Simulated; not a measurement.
# Se4Y4, a composed functional: a self-consistent calculation at fixed positions

Program: an electronic-structure code (development build), plane waves with its own PAW datasets. The cell is strained, with displaced atoms. It was generated, and needn't be a real material.

## Input

Lengths are in Å, energies in eV and positions fractional. Keys for the starting density, mixing and convergence are left out.

```yaml
crystal:
  lattice:
    - [-2.987646, 2.92268, 5.783685]
    - [2.79785, -2.768928, 5.611911]
    - [2.916304, 2.86936, -0.009011]
  atoms:
    - { symbol: Se, position: [0.970747, 0.999803, 0.012706] }
    - { symbol: Se, position: [0.9818, 0.469674, 0.464425] }
    - { symbol: Se, position: [0.493539, 0.984596, 0.506062] }
    - { symbol: Se, position: [0.463426, 0.508508, 0.027114] }
    - { symbol: "Y", position: [0.254246, 0.236772, 0.013085] }
    - { symbol: "Y", position: [0.248654, 0.763077, 0.513983] }
    - { symbol: "Y", position: [0.779873, 0.223266, 0.506735] }
    - { symbol: "Y", position: [0.767945, 0.713447, 0.044319] }
kpoints:
  mp_grid: { grid: [3, 3, 5], shift: [0.5, 0.0, 0.5] }
magnetization:
  spin_polarized: false
scf:
  occupations: { method: fermi_dirac, width: 0.025 }
  lower_state_search: "off"
hamiltonian:
  pseudopotentials: { kind: paw }
  xc: { exchange: { rpbe: 0.61, rpw86: 0.39 }, correlation: lda }
basis:
  ecutwfc: 420
```

## Result

- Free energy: -37754.1566 eV per cell, -4719.2696 eV per atom (its zero depends on the PAW datasets)
- Energy extrapolated to zero smearing: -37754.1510 eV per cell
- Valence electrons: 108
- k-points at the start of the run: 23
- Spin: not polarised

Electrons near each atom are the smooth valence density's integral over a sphere (radii in Å: Se 1.40, Y 1.40). The spheres may overlap, only waves up to 11 Å⁻¹ are summed, and the values aren't ionic charges.

| Atom | Electrons |
|---|---|
| Se 1 | 15.40 |
| Se 2 | 15.44 |
| Se 3 | 15.31 |
| Se 4 | 15.29 |
| Y 5 | 8.98 |
| Y 6 | 8.99 |
| Y 7 | 9.11 |
| Y 8 | 9.03 |

Long-wave Fourier components of the smooth valence density, as its integral over the cell times exp(-iG·r), in electrons:

| h k l | d, Å | Re | Im |
|---|---|---|---|
| 1 0 0 | 6.742 | 2.66 | 0.19 |
| 0 1 0 | 6.477 | 1.18 | -0.67 |
| 1 1 0 | 5.694 | 0.40 | -3.43 |
| 0 0 1 | 4.091 | -0.18 | -7.25 |
| 1 -1 0 | 4.055 | -0.65 | 6.34 |
| 1 0 -1 | 3.522 | -1.67 | 0.66 |
| 2 1 0 | 3.495 | 1.72 | -3.33 |
| 0 1 1 | 3.475 | -2.32 | 5.91 |
| 1 0 1 | 3.473 | 1.39 | -3.72 |
| 0 1 -1 | 3.442 | -3.16 | -3.26 |
| 1 2 0 | 3.383 | 1.81 | 3.88 |
| 2 0 0 | 3.371 | 21.4 | 17.0 |
| 1 1 -1 | 3.328 | 22.4 | 6.76 |
| 1 1 1 | 3.316 | 21.6 | 10.8 |

This state isn't known to be the ground state.
